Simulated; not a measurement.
# O7SrTa2Li2, r2SCAN: a self-consistent calculation at fixed positions

Program: an electronic-structure code (development build), plane waves with its own PAW datasets. The cell is a known structure type with other elements put in, at an estimated volume. It was generated, and needn't be a real material.

## Input

Lengths are in Å, energies in eV and positions fractional. Keys for the starting density, mixing and convergence are left out.

```yaml
crystal:
  lattice:
    - [-2.837151, 2.840904, 0.0]
    - [2.837151, 0.0, 9.134938]
    - [2.837151, 2.840904, 0.0]
  atoms:
    - { symbol: O, position: [0.2855, 0.571, 0.7145] }
    - { symbol: O, position: [0.7145, 0.429, 0.2855] }
    - { symbol: Sr, position: [0.0, 0.0, 0.0] }
    - { symbol: O, position: [0.5, 0.0, 0.5] }
    - { symbol: Ta, position: [0.38456, 0.76912, 0.61544] }
    - { symbol: Ta, position: [0.61544, 0.23088, 0.38456] }
    - { symbol: Li, position: [0.25, 0.5, 0.25] }
    - { symbol: Li, position: [0.75, 0.5, 0.75] }
    - { symbol: O, position: [0.1073, 0.2146, 0.3927] }
    - { symbol: O, position: [0.3927, 0.7854, 0.1073] }
    - { symbol: O, position: [0.8927, 0.7854, 0.6073] }
    - { symbol: O, position: [0.6073, 0.2146, 0.8927] }
kpoints:
  mp_grid: { grid: [5, 2, 5], shift: [0.5, 0.5, 0.5] }
magnetization:
  spin_polarized: false
scf:
  occupations: { method: fermi_dirac }
  lower_state_search: "off"
hamiltonian:
  pseudopotentials: { kind: paw }
  xc: r2scan
basis:
  ecutwfc: 500
```

## Result

- Free energy: -27852.1990 eV per cell, -2321.0166 eV per atom (its zero depends on the PAW datasets)
- Energy extrapolated to zero smearing: -27852.1990 eV per cell
- Valence electrons: 84
- k-points at the start of the run: 15
- Spin: not polarised

Electrons near each atom are the smooth valence density's integral over a sphere (radii in Å: O 0.95, Sr 1.40, Ta 1.40, Li 1.40). The spheres may overlap, only waves up to 11 Å⁻¹ are summed, and the values aren't ionic charges.

| Atom | Electrons |
|---|---|
| O 1 | 5.84 |
| O 2 | 5.84 |
| Sr 3 | 8.00 |
| O 4 | 5.77 |
| Ta 5 | 11.94 |
| Ta 6 | 11.94 |
| Li 7 | 3.00 |
| Li 8 | 3.00 |
| O 9 | 5.80 |
| O 10 | 5.80 |
| O 11 | 5.80 |
| O 12 | 5.80 |

Long-wave Fourier components of the smooth valence density, as the integral over the cell of the density times exp(-iG·r), in electrons:

| h k l | d, Å | Re | Im |
|---|---|---|---|
| 0 1 0 | 9.135 | 6.70 | 0.00 |
| 0 2 0 | 4.567 | -13.7 | 0.00 |
| 0 0 1 | 3.921 | -13.7 | 0.00 |
| 0 1 1 | 3.921 | -13.7 | 0.00 |
| 1 0 0 | 3.921 | -13.7 | 0.00 |
| 1 -1 0 | 3.921 | -13.7 | 0.00 |
| 0 1 -1 | 3.352 | 14.5 | 0.00 |
| 0 2 1 | 3.352 | 14.5 | 0.00 |
| 1 1 0 | 3.352 | 14.5 | 0.00 |
| 1 -2 0 | 3.352 | 14.5 | 0.00 |
| 0 3 0 | 3.045 | -12.4 | 0.00 |
| 1 0 1 | 2.841 | 8.44 | 0.00 |
| 1 -1 -1 | 2.837 | 8.43 | 0.00 |
| 1 1 1 | 2.713 | 1.76 | 0.00 |

This state isn't known to be the ground state.
